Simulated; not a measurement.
# W2Cl8S2, a composed functional: a self-consistent calculation at fixed positions

Program: an electronic-structure code (development build), plane waves with its own PAW datasets. The cell is a slab in vacuum. It was generated, and needn't be a real material.

## Input

Lengths are in Å, energies in eV and positions fractional. Keys for the starting density, mixing and convergence are left out.

```yaml
crystal:
  lattice:
    - [8.487206, 0.0, 0.0]
    - [-3.970491, -8.196109, 0.0]
    - [0.0, 0.0, 20.99157331]
  atoms:
    - { symbol: W, position: [0.827103, 0.045159, 0.49930081] }
    - { symbol: W, position: [0.247912, 0.634467, 0.45448789] }
    - { symbol: Cl, position: [0.589387, 0.974058, 0.54825111] }
    - { symbol: Cl, position: [0.474453, 0.699551, 0.40492439] }
    - { symbol: Cl, position: [0.102389, 0.228385, 0.45061202] }
    - { symbol: Cl, position: [0.963706, 0.445129, 0.50354396] }
    - { symbol: S, position: [0.749091, 0.782313, 0.4922979] }
    - { symbol: S, position: [0.318432, 0.893282, 0.45944677] }
    - { symbol: Cl, position: [0.720428, 0.41521, 0.4058322] }
    - { symbol: Cl, position: [0.350689, 0.260818, 0.54623693] }
    - { symbol: Cl, position: [0.975313, 0.788531, 0.59507561] }
    - { symbol: Cl, position: [0.175096, 0.48253, 0.5873654] }
kpoints:
  mp_grid: { grid: [3, 3, 1], shift: [0.5, 0.0, 0.0] }
magnetization:
  spin_polarized: false
scf:
  occupations: { method: fermi_dirac, width: 0.036 }
  lower_state_search: "off"
hamiltonian:
  pseudopotentials: { kind: paw }
  xc: { exchange: r2scan, correlation: pbesol }
efield:
  axis: 3
  dipole_correction: true
basis:
  ecutwfc: 500
```

## Result

- Free energy: -31323.4255 eV per cell, -2610.2855 eV per atom (its zero depends on the PAW datasets)
- Energy extrapolated to zero smearing: -31323.4031 eV per cell
- Valence electrons: 96
- k-points at the start of the run: 5
- Spin: not polarised

Electrons near each atom are the smooth valence density's integral over a sphere (radii in Å: W 1.40, Cl 1.28, S 1.32). The spheres may overlap, only waves up to 11 Å⁻¹ are summed, and the values aren't ionic charges.

| Atom | Electrons |
|---|---|
| W 1 | 12.39 |
| W 2 | 12.52 |
| Cl 3 | 6.40 |
| Cl 4 | 6.50 |
| Cl 5 | 6.19 |
| Cl 6 | 6.11 |
| S 7 | 5.23 |
| S 8 | 5.31 |
| Cl 9 | 6.04 |
| Cl 10 | 6.03 |
| Cl 11 | 6.01 |
| Cl 12 | 6.03 |

Long-wave Fourier components of the smooth valence density, as its integral over the cell times exp(-iG·r), in electrons:

| h k l | d, Å | Re | Im |
|---|---|---|---|
| 0 0 1 | 20.992 | -88.2 | -3.78 |
| 0 0 2 | 10.496 | 67.6 | 6.71 |
| 0 1 0 | 8.196 | -2.74 | 8.80 |
| 1 0 0 | 7.638 | 7.51 | -4.46 |
| 0 1 1 | 7.635 | 2.51 | -3.01 |
| 0 1 -1 | 7.635 | -0.75 | -11.5 |
| 1 -1 0 | 7.433 | -8.21 | 24.2 |
| 1 0 1 | 7.178 | -6.97 | 9.26 |
| 1 0 -1 | 7.178 | -7.70 | -1.67 |
| 1 -1 1 | 7.007 | 10.8 | -20.3 |
| 1 -1 -1 | 7.007 | 4.57 | -26.7 |
| 0 0 3 | 6.997 | -41.5 | -8.31 |
| 0 1 2 | 6.460 | 0.30 | -3.78 |
| 0 1 -2 | 6.460 | 7.32 | 10.5 |

This state isn't known to be the ground state.
